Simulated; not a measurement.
# Ba2AuGa6Mg, PBE: a self-consistent calculation at fixed positions

Program: an electronic-structure code (development build), plane waves with its own PAW datasets. The cell is a known structure type with other elements put in, then strained and with its atoms displaced. It was generated, and needn't be a real material.

## Input

Lengths are in Å, energies in eV and positions fractional. Keys for the starting density, mixing and convergence are left out.

```yaml
crystal:
  lattice:
    - [-0.025049, 4.592112, 4.373501]
    - [4.43838, 0.066393, 4.282058]
    - [4.45999, 4.522279, 0.044784]
  atoms:
    - { symbol: Ba, position: [0.272516, 0.235195, 0.224568] }
    - { symbol: Ba, position: [0.736971, 0.746167, 0.75381] }
    - { symbol: Au, position: [0.026926, 0.994513, 0.988545] }
    - { symbol: Ga, position: [0.774973, 0.251862, 0.214948] }
    - { symbol: Ga, position: [0.252755, 0.746986, 0.242881] }
    - { symbol: Ga, position: [0.241407, 0.758971, 0.745053] }
    - { symbol: Ga, position: [0.765695, 0.220024, 0.766861] }
    - { symbol: Ga, position: [0.275988, 0.238448, 0.731508] }
    - { symbol: Ga, position: [0.731526, 0.763572, 0.249595] }
    - { symbol: Mg, position: [0.492077, 0.490447, 0.488394] }
kpoints:
  mp_grid: { grid: [4, 4, 4], shift: [0.0, 0.0, 0.0] }
magnetization:
  spin_polarized: false
scf:
  occupations: { method: tetrahedron }
  lower_state_search: "off"
hamiltonian:
  pseudopotentials: { kind: paw }
  xc: pbe
basis:
  ecutwfc: 420
```

## Result

- Free energy: -49659.9201 eV per cell, -4965.9920 eV per atom (its zero depends on the PAW datasets)
- Valence electrons: 127
- k-points at the start of the run: 36
- Spin: not polarised

Electrons near each atom are the smooth valence density's integral over a sphere (radii in Å: Ba 1.40, Au 1.40, Ga 1.40, Mg 1.40). The spheres may overlap, only waves up to 11 Å⁻¹ are summed, and the values aren't ionic charges.

| Atom | Electrons |
|---|---|
| Ba 1 | 7.66 |
| Ba 2 | 7.68 |
| Au 3 | 19.24 |
| Ga 4 | 12.63 |
| Ga 5 | 12.68 |
| Ga 6 | 12.65 |
| Ga 7 | 12.51 |
| Ga 8 | 12.87 |
| Ga 9 | 12.47 |
| Mg 10 | 10.34 |

Long-wave Fourier components of the smooth valence density, as its integral over the cell times exp(-iG·r), in electrons:

| h k l | d, Å | Re | Im |
|---|---|---|---|
| 1 0 0 | 5.185 | 5.49 | -3.17 |
| 1 1 1 | 5.145 | 7.85 | -2.59 |
| 0 0 1 | 5.076 | 10.8 | 0.72 |
| 0 1 0 | 5.042 | 11.6 | 0.21 |
| 1 0 1 | 4.522 | 33.0 | 3.39 |
| 0 1 1 | 4.462 | 33.0 | 1.96 |
| 1 1 0 | 4.304 | 32.6 | -1.61 |
| 1 -1 0 | 3.177 | 8.14 | -0.20 |
| 1 1 2 | 3.175 | 8.38 | 2.09 |
| 2 1 1 | 3.167 | 7.95 | -0.12 |
| 1 0 -1 | 3.114 | 8.57 | 0.47 |
| 1 2 1 | 3.081 | 7.44 | 4.15 |
| 0 1 -1 | 3.071 | 7.93 | -4.77 |
| 2 0 1 | 2.738 | -0.06 | -3.64 |

This state isn't known to be the ground state.
